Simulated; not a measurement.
# Ca2H2Pt2, RPBE: a self-consistent calculation at fixed positions

Program: an electronic-structure code (development build), plane waves with its own PAW datasets. The cell is disordered. It was generated, and needn't be a real material.

## Input

Lengths are in Å, energies in eV and positions fractional. Keys for the starting density, mixing and convergence are left out.

```yaml
crystal:
  lattice:
    - [4.579388, -0.494723, 0.416823]
    - [0.116746, 3.84417, 0.337411]
    - [-0.47067, -0.120116, 5.43867]
  atoms:
    - { symbol: Ca, position: [0.231804, 0.230175, 0.159792] }
    - { symbol: Ca, position: [0.731913, 0.734256, 0.131747] }
    - { symbol: H, position: [0.4105, 0.229857, 0.769647] }
    - { symbol: H, position: [0.374392, 0.882257, 0.510399] }
    - { symbol: Pt, position: [0.686424, 0.657802, 0.679895] }
    - { symbol: Pt, position: [0.732518, 0.192042, 0.461873] }
kpoints:
  mp_grid: { grid: [4, 5, 4], shift: [0.5, 0.0, 0.0] }
magnetization:
  spin_polarized: false
scf:
  occupations: { method: fermi_dirac }
  lower_state_search: "off"
hamiltonian:
  pseudopotentials: { kind: paw }
  xc: rpbe
total_charge: -1
basis:
  ecutwfc: 420
```

## Result

- Free energy: -28731.5241 eV per cell, -4788.5873 eV per atom (its zero depends on the PAW datasets)
- Energy extrapolated to zero smearing: -28731.4739 eV per cell
- Valence electrons: 59
- k-points at the start of the run: 40
- Spin: not polarised

Electrons near each atom are the smooth valence density's integral over a sphere (radii in Å: Ca 1.40, H 0.66, Pt 1.40). The spheres may overlap, only waves up to 11 Å⁻¹ are summed, and the values aren't ionic charges.

| Atom | Electrons |
|---|---|
| Ca 1 | 8.76 |
| Ca 2 | 9.09 |
| H 3 | 0.60 |
| H 4 | 0.62 |
| Pt 5 | 17.62 |
| Pt 6 | 17.77 |

Long-wave Fourier components of the smooth valence density, as its integral over the cell times exp(-iG·r), in electrons:

| h k l | d, Å | Re | Im |
|---|---|---|---|
| 0 0 1 | 5.449 | -12.5 | -1.59 |
| 1 0 0 | 4.614 | -8.41 | 26.6 |
| 0 1 0 | 3.844 | -1.73 | -1.43 |
| 1 0 1 | 3.541 | -3.91 | -20.2 |
| 1 0 -1 | 3.502 | 11.0 | -10.6 |
| 0 1 1 | 3.239 | -13.3 | -0.18 |
| 1 -1 0 | 3.059 | 11.2 | 0.14 |
| 0 1 -1 | 3.052 | 9.14 | 13.0 |
| 1 1 0 | 2.857 | -7.49 | -6.41 |
| 0 0 2 | 2.725 | -0.42 | -12.5 |
| 1 -1 -1 | 2.718 | 9.24 | -4.93 |
| 1 -1 1 | 2.620 | 14.2 | 1.37 |
| 1 1 1 | 2.589 | -5.86 | -1.04 |
| 1 1 -1 | 2.476 | -16.6 | -1.97 |

This state isn't known to be the ground state.
